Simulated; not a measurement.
# Ru2Si2Pr, PBE: a self-consistent calculation at fixed positions

Program: an electronic-structure code (development build), plane waves with its own PAW datasets. The cell is a known structure type with other elements put in, then strained and with its atoms displaced. It was generated, and needn't be a real material.

## Input

Lengths are in Å, energies in eV and positions fractional. Keys for the starting density, mixing and convergence are left out.

```yaml
crystal:
  lattice:
    - [0.042576, 4.132086, -0.011122]
    - [4.174448, 0.042576, 0.149498]
    - [1.937041, 2.100087, -4.616608]
  atoms:
    - { symbol: Ru, position: [0.741917, 0.280475, 0.499667] }
    - { symbol: Ru, position: [0.165539, 0.750726, 0.535456] }
    - { symbol: Si, position: [0.385021, 0.394089, 0.221295] }
    - { symbol: Si, position: [0.615756, 0.641328, 0.760425] }
    - { symbol: Pr, position: [0.973087, 0.042501, 0.956554] }
kpoints:
  mp_grid: { grid: [5, 5, 4], shift: [0.0, 0.5, 0.5] }
magnetization:
  spin_polarized: false
scf:
  occupations: { method: fermi_dirac }
  lower_state_search: "off"
hamiltonian:
  pseudopotentials: { kind: paw }
  xc: pbe
basis:
  ecutwfc: 420
```

## Result

- Free energy: -19965.7141 eV per cell, -3993.1428 eV per atom (its zero depends on the PAW datasets)
- Energy extrapolated to zero smearing: -19965.5417 eV per cell
- Valence electrons: 53
- k-points at the start of the run: 50
- Spin: not polarised

Electrons near each atom are the smooth valence density's integral over a sphere (radii in Å: Ru 1.40, Si 1.40, Pr 1.40). The spheres may overlap, only waves up to 11 Å⁻¹ are summed, and the values aren't ionic charges.

| Atom | Electrons |
|---|---|
| Ru 1 | 15.47 |
| Ru 2 | 15.58 |
| Si 3 | 3.90 |
| Si 4 | 4.55 |
| Pr 5 | 10.58 |

Long-wave Fourier components of the smooth valence density, as its integral over the cell times exp(-iG·r), in electrons:

| h k l | d, Å | Re | Im |
|---|---|---|---|
| 0 0 1 | 4.677 | -16.3 | 5.31 |
| 0 1 0 | 3.912 | 2.43 | -1.50 |
| 1 0 1 | 3.788 | 1.03 | 2.53 |
| 1 0 0 | 3.770 | 9.87 | 2.88 |
| 0 1 1 | 3.707 | 4.05 | 0.27 |
| 1 1 1 | 2.964 | -11.1 | -0.73 |
| 1 -1 0 | 2.903 | -10.4 | -4.65 |
| 0 1 -1 | 2.587 | 7.93 | -2.33 |
| 1 1 0 | 2.558 | 19.5 | 2.57 |
| 1 -1 1 | 2.530 | 18.8 | 7.20 |
| 1 0 2 | 2.497 | 3.87 | 2.71 |
| 1 0 -1 | 2.481 | -0.46 | -2.63 |
| 1 1 2 | 2.452 | 19.1 | 1.27 |
| 0 1 2 | 2.414 | 6.00 | 0.42 |

This state isn't known to be the ground state.
